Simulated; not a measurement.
# Au8Sn8La8, PBE: a self-consistent calculation at fixed positions

Program: an electronic-structure code (development build), plane waves with its own PAW datasets. The cell is a crystal's, with a point defect. It was generated, and needn't be a real material.

## Input

Lengths are in Å, energies in eV and positions fractional. Keys for the starting density, mixing and convergence are left out.

```yaml
crystal:
  lattice:
    - [7.750714, -0.005238, 0.148598]
    - [-0.006458, 9.151855, 0.083395]
    - [0.158234, 0.07202, 8.218468]
  atoms:
    - { symbol: Au, position: [0.713124, 0.127022, 0.588208] }
    - { symbol: Au, position: [0.700139, 0.625307, 0.592616] }
    - { symbol: Sn, position: [0.791496, 0.371762, 0.098035] }
    - { symbol: Au, position: [0.800567, 0.876101, 0.086548] }
    - { symbol: Au, position: [0.203314, 0.12569, 0.91228] }
    - { symbol: Au, position: [0.217414, 0.623288, 0.906111] }
    - { symbol: Au, position: [0.291495, 0.380825, 0.411935] }
    - { symbol: Au, position: [0.290873, 0.874559, 0.411411] }
    - { symbol: La, position: [0.500446, 0.121139, 0.189611] }
    - { symbol: La, position: [0.497517, 0.62157, 0.190596] }
    - { symbol: La, position: [0.010515, 0.375235, 0.693262] }
    - { symbol: La, position: [0.001952, 0.87256, 0.696049] }
    - { symbol: La, position: [0.9892, 0.124341, 0.312456] }
    - { symbol: La, position: [0.99684, 0.625044, 0.300739] }
    - { symbol: La, position: [0.504954, 0.377074, 0.815349] }
    - { symbol: La, position: [0.507209, 0.877674, 0.803293] }
    - { symbol: Sn, position: [0.816616, 0.118123, 0.918137] }
    - { symbol: Sn, position: [0.821973, 0.626386, 0.916093] }
    - { symbol: Sn, position: [0.674083, 0.380625, 0.422848] }
    - { symbol: Sn, position: [0.678139, 0.869012, 0.422645] }
    - { symbol: Sn, position: [0.322663, 0.12393, 0.583561] }
    - { symbol: Au, position: [0.315304, 0.626521, 0.576132] }
    - { symbol: Sn, position: [0.173974, 0.378558, 0.077596] }
    - { symbol: Sn, position: [0.172097, 0.871563, 0.077803] }
kpoints:
  mp_grid: { grid: [3, 2, 3], shift: [0.0, 0.5, 0.0] }
magnetization:
  spin_polarized: false
scf:
  occupations: { method: fermi_dirac }
  lower_state_search: "off"
hamiltonian:
  pseudopotentials: { kind: paw }
  xc: pbe
basis:
  ecutwfc: 420
```

## Result

- Free energy: -203405.9344 eV per cell, -8475.2473 eV per atom (its zero depends on the PAW datasets)
- Energy extrapolated to zero smearing: -203405.6853 eV per cell
- Valence electrons: 352
- k-points at the start of the run: 9
- Spin: not polarised

Electrons near each atom are the smooth valence density's integral over a sphere (radii in Å: Au 1.40, Sn 1.40, La 1.40). The spheres may overlap, only waves up to 11 Å⁻¹ are summed, and the values aren't ionic charges.

| Atom | Electrons |
|---|---|
| Au 1 | 17.97 |
| Au 2 | 17.99 |
| Sn 3 | 12.52 |
| Au 4 | 18.01 |
| Au 5 | 17.97 |
| Au 6 | 17.98 |
| Au 7 | 17.95 |
| Au 8 | 17.95 |
| La 9 | 8.23 |
| La 10 | 8.24 |
| La 11 | 8.22 |
| La 12 | 8.23 |
| La 13 | 8.24 |
| La 14 | 8.24 |
| La 15 | 8.23 |
| La 16 | 8.22 |
| Sn 17 | 12.48 |
| Sn 18 | 12.45 |
| Sn 19 | 12.46 |
| Sn 20 | 12.43 |
| Sn 21 | 12.41 |
| Au 22 | 17.93 |
| Sn 23 | 12.46 |
| Sn 24 | 12.44 |

Long-wave Fourier components of the smooth valence density, as the integral over the cell of the density times exp(-iG·r), in electrons:

| h k l | d, Å | Re | Im |
|---|---|---|---|
| 0 1 0 | 9.151 | -1.03 | 8.74 |
| 0 0 1 | 8.213 | -8.36 | 6.36 |
| 1 0 0 | 7.746 | -2.57 | -8.88 |
| 0 1 1 | 6.167 | 6.61 | -2.99 |
| 0 1 -1 | 6.059 | 7.16 | 1.59 |
| 1 -1 0 | 5.918 | 3.91 | 9.44 |
| 1 1 0 | 5.907 | 5.72 | 7.76 |
| 1 0 1 | 5.747 | 44.0 | -0.85 |
| 1 0 -1 | 5.530 | 43.0 | 1.62 |
| 1 1 1 | 4.891 | -4.47 | 5.90 |
| 1 -1 1 | 4.842 | 3.99 | -4.23 |
| 1 -1 -1 | 4.761 | 8.22 | -1.44 |
| 1 1 -1 | 4.705 | -7.45 | 2.46 |
| 0 2 0 | 4.575 | 2.01 | -9.09 |

This state isn't known to be the ground state.
